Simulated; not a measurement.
# NiSnF6, RPBE with spin-orbit coupling: a self-consistent calculation at fixed positions

Program: an electronic-structure code (development build), plane waves with its own PAW datasets. The cell is strained, with displaced atoms. It was generated, and needn't be a real material. It carries a charge of +1 e.

## Input

Lengths are in Å, energies in eV and positions fractional. Keys for the starting density, mixing and convergence are left out.

```yaml
crystal:
  lattice:
    - [2.614554, 4.463516, 0.049431]
    - [-2.563247, 4.433894, -0.023998]
    - [-2.514964, 1.481163, 4.575478]
  atoms:
    - { symbol: Ni, position: [0.507225, 0.974888, 0.515733], spin: 2, spin_axis: [-0.4634, 0.27292, 0.84307] }
    - { symbol: Sn, position: [0.011911, 0.987415, 0.983] }
    - { symbol: F, position: [0.398022, 0.568856, 0.246286] }
    - { symbol: F, position: [0.017913, 0.191867, 0.238109] }
    - { symbol: F, position: [0.82505, 0.773071, 0.262875] }
    - { symbol: F, position: [0.576348, 0.43654, 0.742714] }
    - { symbol: F, position: [0.991613, 0.803489, 0.756646] }
    - { symbol: F, position: [0.164254, 0.25232, 0.746444] }
kpoints:
  mp_grid: { grid: [4, 5, 4], shift: [0.5, 0.0, 0.0] }
magnetization:
  noncollinear: true
  spin_orbit: true
scf:
  occupations: { method: fermi_dirac }
hamiltonian:
  pseudopotentials: { kind: paw_fr }
  xc: rpbe
total_charge: 1
basis:
  ecutwfc: 420
```

## Result

- Free energy: -16743.6845 eV per cell, -2092.9606 eV per atom (its zero depends on the PAW datasets)
- Energy extrapolated to zero smearing: -16743.5880 eV per cell
- Valence electrons: 73
- k-points at the start of the run: 80
- Spin: spinor wavefunctions
- Total spin moment of the cell: about (-2.9, 0.4, -0.2) μB

Electrons near each atom are the smooth valence density's integral over a sphere (radii in Å: Ni 1.38, Sn 1.40, F 0.96). The spheres may overlap, only waves up to 11 Å⁻¹ are summed, and the values aren't ionic charges. The spin moments are the program's own, under a smooth weight round each atom that overlaps its neighbours', so an atom can show some of a neighbour's spin and they needn't add up to the total.

| Atom | Electrons | Spin moment (x, y, z), μB |
|---|---|---|
| Ni 1 | 16.29 | -1.81, 0.25, -0.15 |
| Sn 2 | 13.04 | -0.03, 0.00, 0.00 |
| F 3 | 6.68 | -0.14, 0.02, -0.01 |
| F 4 | 6.56 | -0.28, 0.04, -0.03 |
| F 5 | 6.64 | -0.20, 0.03, -0.02 |
| F 6 | 6.61 | -0.21, 0.03, -0.02 |
| F 7 | 6.69 | -0.13, 0.02, -0.01 |
| F 8 | 6.69 | -0.12, 0.02, -0.01 |

Long-wave Fourier components of the smooth valence density, as the integral over the cell of the density times exp(-iG·r), in electrons:

| h k l | d, Å | Re | Im |
|---|---|---|---|
| 0 0 1 | 4.606 | -4.94 | 2.63 |
| 1 0 0 | 4.310 | 2.97 | -1.10 |
| 1 1 0 | 4.228 | 0.25 | -0.41 |
| 0 1 1 | 4.211 | 0.92 | -0.64 |
| 0 1 0 | 3.780 | 17.4 | 3.21 |
| 1 1 1 | 3.750 | 20.8 | 0.84 |
| 1 0 -1 | 3.722 | 20.8 | -1.43 |
| 1 0 1 | 2.776 | 23.4 | -2.12 |
| 1 1 -1 | 2.721 | 23.1 | 1.67 |
| 0 1 2 | 2.701 | 22.6 | 2.10 |
| 1 -1 -1 | 2.588 | 5.89 | -2.64 |
| 2 1 0 | 2.586 | 5.04 | -0.69 |
| 1 2 1 | 2.561 | 8.06 | 4.70 |
| 0 1 -1 | 2.371 | -9.00 | -2.59 |

This state isn't known to be the ground state.
